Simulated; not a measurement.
# Y3Ag3Mg3, HSE06: a self-consistent calculation at fixed positions

Program: an electronic-structure code (development build), plane waves with its own PAW datasets. The cell is strained, with displaced atoms. It was generated, and needn't be a real material.

## Input

Lengths are in Å, energies in eV and positions fractional. Keys for the starting density, mixing and convergence are left out.

```yaml
crystal:
  lattice:
    - [3.948218, 6.725146, 0.108714]
    - [-4.103703, 6.814916, -0.025021]
    - [0.072236, 0.0261, 4.145505]
  atoms:
    - { symbol: "Y", position: [0.597306, 0.406893, 0.495622] }
    - { symbol: "Y", position: [0.407133, 0.003081, 0.500846] }
    - { symbol: "Y", position: [0.98942, 0.600329, 0.504688] }
    - { symbol: Ag, position: [0.34504, 0.334439, 0.991801] }
    - { symbol: Ag, position: [0.662763, 0.668813, 0.999449] }
    - { symbol: Ag, position: [0.004456, 0.999241, 0.495041] }
    - { symbol: Mg, position: [0.262942, 0.740882, 0.997803] }
    - { symbol: Mg, position: [0.754355, 0.997137, 0.008597] }
    - { symbol: Mg, position: [0.005818, 0.254462, 0.001994] }
kpoints:
  mp_grid: { grid: [2, 2, 3], shift: [0, 0, 0] }
magnetization:
  spin_polarized: false
scf:
  occupations: { method: fermi_dirac, width: 0.0114 }
hamiltonian:
  pseudopotentials: { kind: paw }
  xc: hse06
basis:
  ecutwfc: 420
```

## Result

The hybrid ran on the mesh above. Its free energy and density were then corrected to a 3×3×4 mesh, by adding the change that a PBE run showed between the two meshes.

- Free energy: -40109.1986 eV per cell, -4456.5776 eV per atom (its zero depends on the PAW datasets)
- Valence electrons: 120
- k-points at the start of the run: 8
- Spin: not polarised

Electrons near each atom are the smooth valence density's integral over a sphere (radii in Å: Y 1.40, Ag 1.40, Mg 1.40). The spheres may overlap, only waves up to 11 Å⁻¹ are summed, and the values aren't ionic charges.

| Atom | Electrons |
|---|---|
| Y 1 | 8.67 |
| Y 2 | 8.66 |
| Y 3 | 8.66 |
| Ag 4 | 18.12 |
| Ag 5 | 18.15 |
| Ag 6 | 18.13 |
| Mg 7 | 8.91 |
| Mg 8 | 8.91 |
| Mg 9 | 8.90 |

Long-wave Fourier components of the smooth valence density, as its integral over the cell times exp(-iG·r), in electrons:

| h k l | d, Å | Re | Im |
|---|---|---|---|
| 0 1 0 | 6.988 | 2.56 | 0.58 |
| 1 0 0 | 6.848 | 1.16 | 0.50 |
| 1 1 0 | 6.768 | 3.71 | -0.29 |
| 0 0 1 | 4.144 | 18.4 | -0.01 |
| 1 -1 0 | 4.023 | 29.2 | 1.56 |
| 1 2 0 | 3.975 | 27.4 | 1.69 |
| 2 1 0 | 3.898 | 26.2 | -4.76 |
| 1 0 1 | 3.603 | -17.1 | -0.74 |
| 0 1 -1 | 3.600 | -17.5 | 1.35 |
| 1 1 1 | 3.555 | -16.0 | -0.27 |
| 0 1 1 | 3.529 | -17.0 | -1.11 |
| 1 1 -1 | 3.514 | -15.1 | 1.76 |
| 0 2 0 | 3.494 | 2.51 | -0.16 |
| 1 0 -1 | 3.490 | -19.1 | 0.68 |

This state isn't known to be the ground state.
